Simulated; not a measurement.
# K4P6, r2SCAN: a self-consistent calculation at fixed positions

Program: an electronic-structure code (development build), plane waves with its own PAW datasets. The cell is a known structure type with other elements put in, at an estimated volume. It was generated, and needn't be a real material.

## Input

Lengths are in Å, energies in eV and positions fractional. Keys for the starting density, mixing and convergence are left out.

```yaml
crystal:
  lattice:
    - [-4.734337, 0.0, 4.424477]
    - [4.734337, 0.0, 4.424477]
    - [0.0, 7.183759, 4.424477]
  atoms:
    - { symbol: K, position: [0.718, 0.282, 0.0] }
    - { symbol: K, position: [0.282, 0.718, 0.0] }
    - { symbol: K, position: [0.75, 0.25, 0.5] }
    - { symbol: K, position: [0.25, 0.75, 0.5] }
    - { symbol: P, position: [0.1333, 0.1333, 0.147] }
    - { symbol: P, position: [0.2803, 0.2803, 0.853] }
    - { symbol: P, position: [0.8667, 0.8667, 0.853] }
    - { symbol: P, position: [0.7197, 0.7197, 0.147] }
    - { symbol: P, position: [0.8519, 0.8519, 0.2962] }
    - { symbol: P, position: [0.1481, 0.1481, 0.7038] }
kpoints:
  mp_grid: { grid: [3, 3, 3], shift: [0.5, 0.5, 0.5] }
magnetization:
  spin_polarized: false
scf:
  occupations: { method: fermi_dirac, width: 0.0515 }
  lower_state_search: "off"
hamiltonian:
  pseudopotentials: { kind: paw }
  xc: r2scan
basis:
  ecutwfc: 500
```

## Result

- Free energy: -10730.4519 eV per cell, -1073.0452 eV per atom (its zero depends on the PAW datasets)
- Energy extrapolated to zero smearing: -10730.4519 eV per cell
- Valence electrons: 66
- k-points at the start of the run: 8
- Spin: not polarised

Electrons near each atom are the smooth valence density's integral over a sphere (radii in Å: K 1.40, P 1.39). The spheres may overlap, only waves up to 11 Å⁻¹ are summed, and the values aren't ionic charges.

| Atom | Electrons |
|---|---|
| K 1 | 7.83 |
| K 2 | 7.83 |
| K 3 | 7.81 |
| K 4 | 7.81 |
| P 5 | 4.81 |
| P 6 | 4.81 |
| P 7 | 4.81 |
| P 8 | 4.81 |
| P 9 | 4.79 |
| P 10 | 4.79 |

Long-wave Fourier components of the smooth valence density, as its integral over the cell times exp(-iG·r), in electrons:

| h k l | d, Å | Re | Im |
|---|---|---|---|
| 0 0 1 | 7.184 | 7.84 | 0.00 |
| 1 0 0 | 5.896 | 5.44 | 0.00 |
| 1 0 1 | 5.896 | 5.44 | 0.00 |
| 0 1 0 | 5.896 | 5.44 | 0.00 |
| 0 1 1 | 5.896 | 5.44 | 0.00 |
| 1 -1 0 | 4.734 | -5.93 | 0.00 |
| 1 1 1 | 4.425 | -4.74 | 0.00 |
| 1 -1 1 | 3.953 | 5.90 | 0.00 |
| 1 -1 -1 | 3.953 | 5.90 | 0.00 |
| 0 1 2 | 3.848 | -7.02 | 0.00 |
| 0 1 -1 | 3.848 | -7.02 | 0.00 |
| 1 0 2 | 3.848 | -7.02 | 0.00 |
| 1 0 -1 | 3.848 | -7.02 | 0.00 |
| 1 1 0 | 3.767 | 16.6 | 0.00 |

This state isn't known to be the ground state.
